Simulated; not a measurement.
# ScZn3B2, a composed functional: a self-consistent calculation at fixed positions

Program: an electronic-structure code (development build), plane waves with its own PAW datasets. The cell is a known structure type with other elements put in, at an estimated volume, with no exact symmetry. It was generated, and needn't be a real material.

## Input

Lengths are in Å, energies in eV and positions fractional. Keys for the starting density, mixing and convergence are left out.

```yaml
crystal:
  lattice:
    - [5.34289102, 0.04387722, -0.00671703]
    - [-2.63344729, 4.69175847, -0.0245173]
    - [-0.00377629, -0.01809524, 2.9880421]
  atoms:
    - { symbol: Sc, position: [0.986137, 0.974842, 0.991748] }
    - { symbol: Zn, position: [0.491878, 0.98202, 0.483148] }
    - { symbol: Zn, position: [0.502697, 0.496607, 0.492799] }
    - { symbol: Zn, position: [0.014547, 0.494348, 0.477879] }
    - { symbol: B, position: [0.334893, 0.657994, 0.018862] }
    - { symbol: B, position: [0.681513, 0.345412, 0.011793] }
kpoints:
  mp_grid: { grid: [4, 4, 6], shift: [0.5, 0.5, 0.5] }
magnetization:
  spin_polarized: false
scf:
  occupations: { method: fermi_dirac }
  lower_state_search: "off"
hamiltonian:
  pseudopotentials: { kind: paw }
  xc: { exchange: r2scan, correlation: pbe }
basis:
  ecutwfc: 500
```

## Result

- Free energy: -12426.5049 eV per cell, -2071.0842 eV per atom (its zero depends on the PAW datasets)
- Energy extrapolated to zero smearing: -12426.4620 eV per cell
- Valence electrons: 53
- k-points at the start of the run: 48
- Spin: not polarised

Electrons near each atom are the smooth valence density's integral over a sphere (radii in Å: Sc 1.40, Zn 1.40, B 1.15). The spheres may overlap, only waves up to 11 Å⁻¹ are summed, and the values aren't ionic charges.

| Atom | Electrons |
|---|---|
| Sc 1 | 9.48 |
| Zn 2 | 11.77 |
| Zn 3 | 11.91 |
| Zn 4 | 11.91 |
| B 5 | 2.94 |
| B 6 | 2.80 |

Long-wave Fourier components of the smooth valence density, as its integral over the cell times exp(-iG·r), in electrons:

| h k l | d, Å | Re | Im |
|---|---|---|---|
| 0 1 0 | 4.713 | -4.33 | 1.95 |
| 1 0 0 | 4.681 | -3.84 | -0.43 |
| 1 -1 0 | 4.616 | -3.77 | 1.02 |
| 0 0 1 | 2.988 | -16.2 | -2.45 |
| 1 1 0 | 2.728 | 0.11 | 0.45 |
| 1 -2 0 | 2.689 | -0.04 | -0.80 |
| 2 -1 0 | 2.671 | 0.24 | 1.95 |
| 0 1 -1 | 2.537 | 11.6 | -0.55 |
| 1 0 -1 | 2.528 | 12.1 | 0.99 |
| 1 -1 1 | 2.513 | 11.9 | 0.43 |
| 0 1 1 | 2.510 | 11.7 | 1.42 |
| 1 0 1 | 2.509 | 11.7 | 1.91 |
| 1 -1 -1 | 2.504 | 11.4 | -3.32 |
| 0 2 0 | 2.357 | 25.6 | 4.02 |

This state isn't known to be the ground state.
